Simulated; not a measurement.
# Y4Mg2S8, r2SCAN: a self-consistent calculation at fixed positions

Program: an electronic-structure code (development build), plane waves with its own PAW datasets. The cell is a known structure type with other elements put in, at an estimated volume. It was generated, and needn't be a real material.

## Input

Lengths are in Å, energies in eV and positions fractional. Keys for the starting density, mixing and convergence are left out.

```yaml
crystal:
  lattice:
    - [0.0, 5.546755, 5.546755]
    - [5.546755, 0.0, 5.546755]
    - [5.546755, 5.546755, 0.0]
  atoms:
    - { symbol: "Y", position: [0.625, 0.625, 0.625] }
    - { symbol: "Y", position: [0.125, 0.625, 0.625] }
    - { symbol: "Y", position: [0.625, 0.625, 0.125] }
    - { symbol: "Y", position: [0.625, 0.125, 0.625] }
    - { symbol: Mg, position: [0.0, 0.0, 0.0] }
    - { symbol: Mg, position: [0.25, 0.25, 0.25] }
    - { symbol: S, position: [0.377, 0.377, 0.377] }
    - { symbol: S, position: [0.381, 0.873, 0.873] }
    - { symbol: S, position: [0.377, 0.377, 0.869] }
    - { symbol: S, position: [0.873, 0.381, 0.873] }
    - { symbol: S, position: [0.869, 0.377, 0.377] }
    - { symbol: S, position: [0.873, 0.873, 0.873] }
    - { symbol: S, position: [0.377, 0.869, 0.377] }
    - { symbol: S, position: [0.873, 0.873, 0.381] }
kpoints:
  mp_grid: { grid: [3, 3, 3], shift: [0.0, 0.0, 0.0] }
magnetization:
  spin_polarized: false
scf:
  occupations: { method: methfessel_paxton, width: 0.0263 }
  lower_state_search: "off"
hamiltonian:
  pseudopotentials: { kind: paw }
  xc: r2scan
basis:
  ecutwfc: 500
```

## Result

- Free energy: -26568.8492 eV per cell, -1897.7749 eV per atom (its zero depends on the PAW datasets)
- Energy extrapolated to zero smearing: -26568.8492 eV per cell
- Valence electrons: 112
- k-points at the start of the run: 4
- Spin: not polarised

Electrons near each atom are the smooth valence density's integral over a sphere (radii in Å: Y 1.40, Mg 1.40, S 1.32). The spheres may overlap, only waves up to 11 Å⁻¹ are summed, and the values aren't ionic charges.

| Atom | Electrons |
|---|---|
| Y 1 | 8.78 |
| Y 2 | 8.78 |
| Y 3 | 8.78 |
| Y 4 | 8.78 |
| Mg 5 | 9.03 |
| Mg 6 | 9.03 |
| S 7 | 5.46 |
| S 8 | 5.46 |
| S 9 | 5.46 |
| S 10 | 5.46 |
| S 11 | 5.46 |
| S 12 | 5.46 |
| S 13 | 5.46 |
| S 14 | 5.46 |

Long-wave Fourier components of the smooth valence density, as its integral over the cell times exp(-iG·r), in electrons:

| h k l | d, Å | Re | Im |
|---|---|---|---|
| 1 1 1 | 6.405 | -4.18 | -4.18 |
| 0 1 0 | 6.405 | -4.18 | 4.18 |
| 1 0 0 | 6.405 | -4.18 | 4.18 |
| 0 0 1 | 6.405 | -4.18 | 4.18 |
| 1 1 2 | 3.922 | 15.5 | 0.00 |
| 1 -1 0 | 3.922 | 15.5 | 0.00 |
| 1 2 1 | 3.922 | 15.5 | 0.00 |
| 2 1 1 | 3.922 | 15.5 | 0.00 |
| 0 1 -1 | 3.922 | 15.5 | 0.00 |
| 1 0 -1 | 3.922 | 15.5 | 0.00 |
| 1 -1 1 | 3.345 | 15.5 | -15.5 |
| 1 -1 -1 | 3.345 | 15.5 | 15.5 |
| 0 2 1 | 3.345 | 15.5 | 15.5 |
| 1 2 2 | 3.345 | 15.5 | -15.5 |

This state isn't known to be the ground state.
